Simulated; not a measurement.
# YRu2Si2, LDA with spin-orbit coupling: a self-consistent calculation at fixed positions

Program: an electronic-structure code (development build), plane waves with its own PAW datasets. The cell matches entry 1538179 of the Crystallography Open Database, at 1.023 times its volume per atom.

## Input

Lengths are in Å, energies in eV and positions fractional. Keys for the starting density, mixing and convergence are left out.

```yaml
crystal:
  lattice:
    - [0.0, 4.187747, 0.0]
    - [4.187747, 0.0, 0.0]
    - [2.093873, 2.093873, -4.805323]
  atoms:
    - { symbol: "Y", position: [0.0, 0.0, 0.0] }
    - { symbol: Ru, position: [0.75, 0.25, 0.5] }
    - { symbol: Ru, position: [0.25, 0.75, 0.5] }
    - { symbol: Si, position: [0.375, 0.375, 0.25] }
    - { symbol: Si, position: [0.625, 0.625, 0.75] }
kpoints:
  mp_grid: { grid: [5, 5, 4], shift: [0.0, 0.0, 0.0] }
magnetization:
  noncollinear: true
  spin_orbit: true
scf:
  occupations: { method: cold, width: 0.0339 }
hamiltonian:
  pseudopotentials: { kind: paw_fr }
  xc: lda
basis:
  ecutwfc: 420
```

## Result

- Free energy: -16487.5991 eV per cell, -3297.5198 eV per atom (its zero depends on the PAW datasets)
- Energy extrapolated to zero smearing: -16487.5988 eV per cell
- Valence electrons: 51
- k-points at the start of the run: 33
- Spin: spinor wavefunctions, with every site's spin moment under 0.01 μB

Electrons near each atom are the smooth valence density's integral over a sphere (radii in Å: Y 1.40, Ru 1.40, Si 1.40). The spheres may overlap, only waves up to 11 Å⁻¹ are summed, and the values aren't ionic charges.

| Atom | Electrons |
|---|---|
| Y 1 | 8.85 |
| Ru 2 | 15.40 |
| Ru 3 | 15.40 |
| Si 4 | 3.90 |
| Si 5 | 3.90 |

Long-wave Fourier components of the smooth valence density, as its integral over the cell times exp(-iG·r), in electrons:

| h k l | d, Å | Re | Im |
|---|---|---|---|
| 0 0 1 | 4.805 | -18.3 | 0.00 |
| 0 1 1 | 3.839 | 4.07 | 0.00 |
| 1 0 1 | 3.839 | 4.07 | 0.00 |
| 0 1 0 | 3.839 | 4.07 | 0.00 |
| 1 0 0 | 3.839 | 4.07 | 0.00 |
| 1 1 1 | 2.961 | -11.9 | 0.00 |
| 1 -1 0 | 2.961 | -11.9 | 0.00 |
| 0 1 2 | 2.544 | 5.08 | 0.00 |
| 0 1 -1 | 2.544 | 5.09 | 0.00 |
| 1 0 2 | 2.544 | 5.08 | 0.00 |
| 1 0 -1 | 2.544 | 5.09 | 0.00 |
| 1 1 0 | 2.521 | 20.2 | 0.00 |
| 1 1 2 | 2.521 | 20.2 | 0.00 |
| 1 -1 1 | 2.521 | 20.2 | 0.00 |

This state isn't known to be the ground state.
